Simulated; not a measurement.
# GaHSnBa, revPBE: a self-consistent calculation at fixed positions

Program: an electronic-structure code (development build), plane waves with its own PAW datasets. The cell is strained, with displaced atoms. It was generated, and needn't be a real material.

## Input

Lengths are in Å, energies in eV and positions fractional. Keys for the starting density, mixing and convergence are left out.

```yaml
crystal:
  lattice:
    - [4.645411, -0.025321, -0.130108]
    - [-2.344634, 4.122034, 0.080951]
    - [-0.153749, 0.021692, 5.420994]
  atoms:
    - { symbol: Ga, position: [0.694675, 0.361988, 0.576556] }
    - { symbol: H, position: [0.653923, 0.300547, 0.905118] }
    - { symbol: Sn, position: [0.333815, 0.658854, 0.449571] }
    - { symbol: Ba, position: [0.986919, 0.020845, 0.981141] }
kpoints:
  mp_grid: { grid: [5, 5, 4], shift: [0.0, 0.0, 0.0] }
magnetization:
  spin_polarized: false
scf:
  occupations: { method: fermi_dirac }
  lower_state_search: "off"
hamiltonian:
  pseudopotentials: { kind: paw }
  xc: revpbe
basis:
  ecutwfc: 420
```

## Result

- Free energy: -15791.4553 eV per cell, -3947.8638 eV per atom (its zero depends on the PAW datasets)
- Energy extrapolated to zero smearing: -15791.4523 eV per cell
- Valence electrons: 38
- k-points at the start of the run: 51
- Spin: not polarised

Electrons near each atom are the smooth valence density's integral over a sphere (radii in Å: Ga 1.40, H 0.66, Sn 1.40, Ba 1.40). The spheres may overlap, only waves up to 11 Å⁻¹ are summed, and the values aren't ionic charges.

| Atom | Electrons |
|---|---|
| Ga 1 | 11.99 |
| H 2 | 0.66 |
| Sn 3 | 12.29 |
| Ba 4 | 7.37 |

Long-wave Fourier components of the smooth valence density, as its integral over the cell times exp(-iG·r), in electrons:

| h k l | d, Å | Re | Im |
|---|---|---|---|
| 0 0 1 | 5.415 | -13.6 | 2.97 |
| 0 1 0 | 4.109 | -7.36 | -0.87 |
| 1 -1 0 | 4.059 | -5.26 | 0.48 |
| 1 0 0 | 4.022 | -3.98 | 2.12 |
| 1 -1 -1 | 3.333 | 5.02 | 0.89 |
| 1 0 -1 | 3.301 | 17.7 | 0.02 |
| 0 1 1 | 3.285 | 19.8 | -2.71 |
| 0 1 -1 | 3.262 | 7.47 | -0.68 |
| 1 -1 1 | 3.168 | 17.4 | -0.48 |
| 1 0 1 | 3.161 | 3.44 | 0.11 |
| 0 0 2 | 2.707 | 13.7 | -1.40 |
| 1 -2 0 | 2.370 | 16.4 | 1.24 |
| 1 1 0 | 2.348 | 16.1 | -2.35 |
| 2 -1 0 | 2.320 | 16.1 | -1.16 |

This state isn't known to be the ground state.
